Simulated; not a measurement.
# FeBi, PBEsol with spin-orbit coupling: a self-consistent calculation at fixed positions

Program: an electronic-structure code (development build), plane waves with its own PAW datasets. The cell is a known structure type with other elements put in, then strained and with its atoms displaced. It was generated, and needn't be a real material.

## Input

Lengths are in Å, energies in eV and positions fractional. Keys for the starting density, mixing and convergence are left out.

```yaml
crystal:
  lattice:
    - [3.551484, 0.00321, -0.00098]
    - [0.00321, 3.548189, 0.002089]
    - [-0.00098, 0.002089, 3.560413]
  atoms:
    - { symbol: Fe, position: [0.011184, 0.002045, 0.007221], spin: 4, spin_axis: [0.41144, -0.61788, -0.67003] }
    - { symbol: Bi, position: [0.535998, 0.507658, 0.486952] }
kpoints:
  mp_grid: { grid: [5, 5, 5], shift: [0.0, 0.0, 0.5] }
magnetization:
  noncollinear: true
  spin_orbit: true
scf:
  occupations: { method: fermi_dirac }
hamiltonian:
  pseudopotentials: { kind: paw_fr }
  xc: pbesol
basis:
  ecutwfc: 420
```

## Result

- Free energy: -16730.3874 eV per cell, -8365.1937 eV per atom (its zero depends on the PAW datasets)
- Energy extrapolated to zero smearing: -16730.3404 eV per cell
- Valence electrons: 31
- k-points at the start of the run: 125
- Spin: spinor wavefunctions
- Total spin moment of the cell: about (0.0, 0.0, -2.7) μB

Electrons near each atom are the smooth valence density's integral over a sphere (radii in Å: Fe 1.40, Bi 1.40). The spheres may overlap, only waves up to 11 Å⁻¹ are summed, and the values aren't ionic charges. The spin moments are the program's own, under a smooth weight round each atom that overlaps its neighbours', so an atom can show some of a neighbour's spin and they needn't add up to the total.

| Atom | Electrons | Spin moment (x, y, z), μB |
|---|---|---|
| Fe 1 | 15.08 | 0.02, 0.01, -2.62 |
| Bi 2 | 12.89 | 0.00, 0.00, 0.04 |

Long-wave Fourier components of the smooth valence density, as its integral over the cell times exp(-iG·r), in electrons:

| h k l | d, Å | Re | Im |
|---|---|---|---|
| 0 0 1 | 3.560 | 3.10 | -1.34 |
| 1 0 0 | 3.551 | 3.31 | 1.22 |
| 0 1 0 | 3.548 | 3.12 | 0.29 |
| 1 0 -1 | 2.515 | 16.2 | -2.16 |
| 0 1 1 | 2.515 | 16.5 | -0.38 |
| 1 0 1 | 2.514 | 16.4 | -2.08 |
| 1 1 0 | 2.512 | 16.2 | -2.54 |
| 0 1 -1 | 2.512 | 16.4 | -0.48 |
| 1 -1 0 | 2.508 | 16.3 | -1.69 |
| 1 1 1 | 2.053 | 4.04 | -0.23 |
| 1 1 -1 | 2.052 | 4.30 | 1.27 |
| 1 -1 -1 | 2.051 | 4.18 | 1.07 |
| 1 -1 1 | 2.049 | 4.00 | -0.44 |
| 0 0 2 | 1.780 | 10.9 | -0.13 |

This state isn't known to be the ground state.
